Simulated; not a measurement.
# Mo2Cl6, r2SCAN with spin-orbit coupling: a self-consistent calculation at fixed positions

Program: an electronic-structure code (development build), plane waves with its own PAW datasets. The cell is strained, with displaced atoms. It was generated, and needn't be a real material.

## Input

Lengths are in Å, energies in eV and positions fractional. Keys for the starting density, mixing and convergence are left out.

```yaml
crystal:
  lattice:
    - [3.057108, 4.936241, -0.045891]
    - [3.165256, -5.003849, -0.015082]
    - [4.279397, -0.026913, -6.084365]
  atoms:
    - { symbol: Mo, position: [0.163648, 0.886454, 0.011098] }
    - { symbol: Mo, position: [0.871632, 0.136548, 0.986362] }
    - { symbol: Cl, position: [0.675124, 0.332917, 0.775541] }
    - { symbol: Cl, position: [0.680016, 0.341565, 0.204091] }
    - { symbol: Cl, position: [0.318461, 0.705228, 0.222561] }
    - { symbol: Cl, position: [0.249744, 0.588047, 0.813063] }
    - { symbol: Cl, position: [0.990874, 0.995227, 0.741883] }
    - { symbol: Cl, position: [0.03022, 0.020979, 0.277419] }
kpoints:
  mp_grid: { grid: [4, 4, 3], shift: [0.5, 0.0, 0.5] }
magnetization:
  noncollinear: true
  spin_orbit: true
scf:
  occupations: { method: fermi_dirac }
hamiltonian:
  pseudopotentials: { kind: paw_fr }
  xc: r2scan
basis:
  ecutwfc: 500
```

## Result

- Free energy: -16429.5979 eV per cell, -2053.6997 eV per atom (its zero depends on the PAW datasets)
- Energy extrapolated to zero smearing: -16429.5043 eV per cell
- Valence electrons: 70
- k-points at the start of the run: 24
- Spin: spinor wavefunctions, with every site's spin moment under 0.01 μB

Electrons near each atom are the smooth valence density's integral over a sphere (radii in Å: Mo 1.40, Cl 1.28). The spheres may overlap, only waves up to 11 Å⁻¹ are summed, and the values aren't ionic charges.

| Atom | Electrons |
|---|---|
| Mo 1 | 12.58 |
| Mo 2 | 12.78 |
| Cl 3 | 6.27 |
| Cl 4 | 6.23 |
| Cl 5 | 6.35 |
| Cl 6 | 6.40 |
| Cl 7 | 6.31 |
| Cl 8 | 6.22 |

Long-wave Fourier components of the smooth valence density, as the integral over the cell of the density times exp(-iG·r), in electrons:

| h k l | d, Å | Re | Im |
|---|---|---|---|
| 0 0 1 | 6.042 | 27.9 | -0.02 |
| 0 1 1 | 5.141 | 14.0 | -3.59 |
| 1 0 1 | 5.057 | 8.04 | 0.35 |
| 1 -1 0 | 4.969 | -4.71 | -1.11 |
| 0 1 0 | 4.544 | 13.6 | -2.84 |
| 1 0 0 | 4.466 | 15.9 | -2.59 |
| 1 -1 1 | 3.850 | -8.37 | 1.57 |
| 1 -1 -1 | 3.826 | -3.38 | -0.78 |
| 0 1 2 | 3.492 | 12.8 | 0.14 |
| 1 0 2 | 3.474 | 7.97 | 1.44 |
| 1 1 1 | 3.049 | 12.1 | -3.08 |
| 0 0 2 | 3.021 | -3.46 | 1.60 |
| 1 1 2 | 2.970 | -4.81 | -2.74 |
| 0 1 -1 | 2.964 | 5.67 | 0.81 |

A later search on this cell and these settings reached a state 120 meV per atom lower, so the state above isn't the ground state.
